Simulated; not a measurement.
# Ho4Te8, PBE +U: a self-consistent calculation at fixed positions

Program: an electronic-structure code (development build), plane waves with its own PAW datasets. The cell is a known structure type with other elements put in, at an estimated volume. It was generated, and needn't be a real material.

## Input

Lengths are in Å, energies in eV and positions fractional. Keys for the starting density, mixing and convergence are left out.

```yaml
crystal:
  lattice:
    - [4.30842798, 0.0, 0.0]
    - [0.0, 8.61685597, 0.0]
    - [0.0, 0.0, 8.81211658]
  atoms:
    - { symbol: Ho, position: [0.0, 0.25, 0.263] }
    - { symbol: Ho, position: [0.0, 0.75, 0.263] }
    - { symbol: Ho, position: [0.5, 0.0, 0.737] }
    - { symbol: Ho, position: [0.5, 0.5, 0.737] }
    - { symbol: Te, position: [0.0, 0.25, 0.637] }
    - { symbol: Te, position: [0.0, 0.75, 0.637] }
    - { symbol: Te, position: [0.5, 0.0, 0.363] }
    - { symbol: Te, position: [0.5, 0.5, 0.363] }
    - { symbol: Te, position: [0.0, 0.0, 0.0] }
    - { symbol: Te, position: [0.0, 0.5, 0.0] }
    - { symbol: Te, position: [0.5, 0.25, 0.0] }
    - { symbol: Te, position: [0.5, 0.75, 0.0] }
kpoints:
  mp_grid: { grid: [4, 2, 2], shift: [0.5, 0.5, 0.0] }
magnetization:
  spin_polarized: true
scf:
  occupations: { method: methfessel_paxton, width: 0.0729 }
hamiltonian:
  pseudopotentials: { kind: paw }
  xc: pbe
  hubbard:
    projectors: all-electron-ortho-atomic
    sites: [{ species: Ho, l: f, u_eff: 6.97 }]
basis:
  ecutwfc: 420
```

## Result

- Free energy: -101126.8836 eV per cell, -8427.2403 eV per atom (its zero depends on the PAW datasets)
- Energy extrapolated to zero smearing: -101126.8821 eV per cell
- Valence electrons: 212
- k-points at the start of the run: 8 (the crystal's symmetry wasn't imposed)
- Spin: collinear

Electrons near each atom are the smooth valence density's integral over a sphere (radii in Å: Ho 1.40, Te 1.40). The spheres may overlap, only waves up to 11 Å⁻¹ are summed, and the values aren't ionic charges. The spin moments are the program's own, from other spheres that don't overlap.

| Atom | Electrons | Spin moment, μB |
|---|---|---|
| Ho 1 | 18.71 | 4.00 |
| Ho 2 | 18.71 | 4.00 |
| Ho 3 | 18.71 | 4.00 |
| Ho 4 | 18.71 | 4.00 |
| Te 5 | 14.21 | -0.04 |
| Te 6 | 14.21 | -0.04 |
| Te 7 | 14.21 | -0.04 |
| Te 8 | 14.21 | -0.04 |
| Te 9 | 14.22 | -0.10 |
| Te 10 | 14.22 | -0.10 |
| Te 11 | 14.22 | -0.10 |
| Te 12 | 14.22 | -0.10 |

Long-wave Fourier components of the smooth valence density, as its integral over the cell times exp(-iG·r), in electrons:

| h k l | d, Å | Re | Im |
|---|---|---|---|
| 0 0 1 | 8.812 | 14.1 | 0.00 |
| 0 0 2 | 4.406 | -23.6 | 0.00 |
| 0 2 1 | 3.871 | 0.00 | 27.2 |
| 0 2 -1 | 3.871 | 0.00 | -27.2 |
| 1 0 1 | 3.871 | 0.00 | -27.2 |
| 1 0 -1 | 3.871 | 0.00 | 27.2 |
| 0 2 2 | 3.080 | 0.00 | 29.5 |
| 0 2 -2 | 3.080 | 0.00 | -29.5 |
| 1 0 2 | 3.080 | 0.00 | -29.5 |
| 1 0 -2 | 3.080 | 0.00 | 29.5 |
| 1 2 0 | 3.046 | -54.0 | 0.00 |
| 1 -2 0 | 3.046 | -54.0 | 0.00 |
| 0 0 3 | 2.937 | 80.5 | 0.00 |
| 1 2 1 | 2.879 | 64.1 | 0.00 |

A later search on this cell and these settings reached a lower state, so the state above isn't the ground state. An open f shell has many self-consistent states, and a run often ends in a higher one.
